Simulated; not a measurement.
# W2Al2B2KSe2Sn, a composed functional: a self-consistent calculation at fixed positions

Program: an electronic-structure code (development build), plane waves with its own PAW datasets. The cell is a stack of two films. It was generated, and needn't be a real material.

## Input

Lengths are in Å, energies in eV and positions fractional. Keys for the starting density, mixing and convergence are left out.

```yaml
crystal:
  lattice:
    - [9.887231, 0.040336, 0.12112]
    - [0.014119, 3.381111, 0.117659]
    - [0.071902, 0.199552, 6.054843]
  atoms:
    - { symbol: W, position: [0.378036, 0.13877, 0.210127] }
    - { symbol: W, position: [0.996803, 0.650939, 0.15613] }
    - { symbol: Al, position: [0.578831, 0.669909, 0.180199] }
    - { symbol: Al, position: [0.809336, 0.229376, 0.148594] }
    - { symbol: B, position: [0.223256, 0.644643, 0.14039] }
    - { symbol: B, position: [0.16333, 0.212397, 0.198997] }
    - { symbol: K, position: [0.227792, 0.060416, 0.829707] }
    - { symbol: Se, position: [0.472872, 0.493083, 0.55559] }
    - { symbol: Se, position: [0.894113, 0.005801, 0.550005] }
    - { symbol: Sn, position: [0.730179, 0.468682, 0.799309] }
kpoints:
  mp_grid: { grid: [2, 5, 3], shift: [0.0, 0.0, 0.0] }
magnetization:
  spin_polarized: false
scf:
  occupations: { method: fermi_dirac }
  lower_state_search: "off"
hamiltonian:
  pseudopotentials: { kind: paw }
  xc: { exchange: b88, correlation: pbe }
basis:
  ecutwfc: 420
```

## Result

- Free energy: -40776.1783 eV per cell, -4077.6178 eV per atom (its zero depends on the PAW datasets)
- Energy extrapolated to zero smearing: -40776.0500 eV per cell
- Valence electrons: 95
- k-points at the start of the run: 16
- Spin: not polarised

Electrons near each atom are the smooth valence density's integral over a sphere (radii in Å: W 1.40, Al 1.40, B 1.15, K 1.40, Se 1.40, Sn 1.40). The spheres may overlap, only waves up to 11 Å⁻¹ are summed, and the values aren't ionic charges.

| Atom | Electrons |
|---|---|
| W 1 | 12.51 |
| W 2 | 12.44 |
| Al 3 | 2.21 |
| Al 4 | 2.57 |
| B 5 | 3.21 |
| B 6 | 3.20 |
| K 7 | 8.14 |
| Se 8 | 14.99 |
| Se 9 | 14.96 |
| Sn 10 | 12.33 |

Long-wave Fourier components of the smooth valence density, as its integral over the cell times exp(-iG·r), in electrons:

| h k l | d, Å | Re | Im |
|---|---|---|---|
| 1 0 0 | 9.885 | 0.73 | 1.29 |
| 0 0 1 | 6.043 | -5.95 | -1.62 |
| 1 0 1 | 5.211 | -8.24 | -12.3 |
| 1 0 -1 | 5.102 | 22.2 | -4.52 |
| 2 0 0 | 4.942 | 6.46 | 21.5 |
| 2 0 1 | 3.871 | -10.4 | -30.2 |
| 2 0 -1 | 3.782 | -21.2 | -0.52 |
| 0 1 0 | 3.375 | -4.04 | -4.89 |
| 3 0 0 | 3.295 | -3.54 | -2.11 |
| 1 1 0 | 3.201 | 9.66 | 2.02 |
| 1 -1 0 | 3.187 | 17.9 | -16.7 |
| 0 1 1 | 3.035 | 0.33 | -2.77 |
| 0 0 2 | 3.022 | -3.14 | -18.2 |
| 3 0 1 | 2.922 | 15.1 | -16.5 |

This state isn't known to be the ground state.
